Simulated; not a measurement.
# Au2In2, r2SCAN with spin-orbit coupling: a self-consistent calculation at fixed positions

Program: an electronic-structure code (development build), plane waves with its own PAW datasets. The cell is a known structure type with other elements put in, then strained and with its atoms displaced. It was generated, and needn't be a real material.

## Input

Lengths are in Å, energies in eV and positions fractional. Keys for the starting density, mixing and convergence are left out.

```yaml
crystal:
  lattice:
    - [4.2144, -0.044609, 0.008781]
    - [-2.145833, 3.762811, -0.023137]
    - [0.011219, -0.027655, 5.444483]
  atoms:
    - { symbol: Au, position: [0.969419, 0.927821, 0.01161] }
    - { symbol: Au, position: [0.937763, 0.955763, 0.446216] }
    - { symbol: In, position: [0.379851, 0.751334, 0.18202] }
    - { symbol: In, position: [0.651712, 0.349278, 0.765429] }
kpoints:
  mp_grid: { grid: [5, 5, 4], shift: [0.0, 0.0, 0.0] }
magnetization:
  noncollinear: true
  spin_orbit: true
scf:
  occupations: { method: fermi_dirac }
hamiltonian:
  pseudopotentials: { kind: paw_fr }
  xc: r2scan
basis:
  ecutwfc: 500
```

## Result

- Free energy: -37480.1235 eV per cell, -9370.0309 eV per atom (its zero depends on the PAW datasets)
- Energy extrapolated to zero smearing: -37480.1062 eV per cell
- Valence electrons: 64
- k-points at the start of the run: 51
- Spin: spinor wavefunctions, with every site's spin moment under 0.01 μB

Electrons near each atom are the smooth valence density's integral over a sphere (radii in Å: Au 1.40, In 1.40). The spheres may overlap, only waves up to 11 Å⁻¹ are summed, and the values aren't ionic charges.

| Atom | Electrons |
|---|---|
| Au 1 | 18.43 |
| Au 2 | 18.11 |
| In 3 | 11.88 |
| In 4 | 11.49 |

Long-wave Fourier components of the smooth valence density, as its integral over the cell times exp(-iG·r), in electrons:

| h k l | d, Å | Re | Im |
|---|---|---|---|
| 0 0 1 | 5.444 | 6.32 | -5.65 |
| 0 1 0 | 3.740 | 20.5 | 11.5 |
| 1 -1 0 | 3.704 | 17.9 | -4.00 |
| 1 0 0 | 3.639 | 14.4 | 8.94 |
| 0 1 -1 | 3.097 | -15.3 | 13.9 |
| 1 -1 1 | 3.075 | 10.4 | -5.25 |
| 0 1 1 | 3.068 | 14.1 | -4.38 |
| 1 -1 -1 | 3.051 | -14.5 | -0.36 |
| 1 0 -1 | 3.027 | 7.73 | 0.25 |
| 1 0 1 | 3.023 | -10.6 | -7.37 |
| 0 0 2 | 2.722 | 7.58 | 1.27 |
| 0 1 -2 | 2.211 | 12.4 | 2.89 |
| 1 -1 2 | 2.203 | 21.4 | 7.55 |
| 0 1 2 | 2.190 | 20.4 | 9.21 |

This state isn't known to be the ground state.
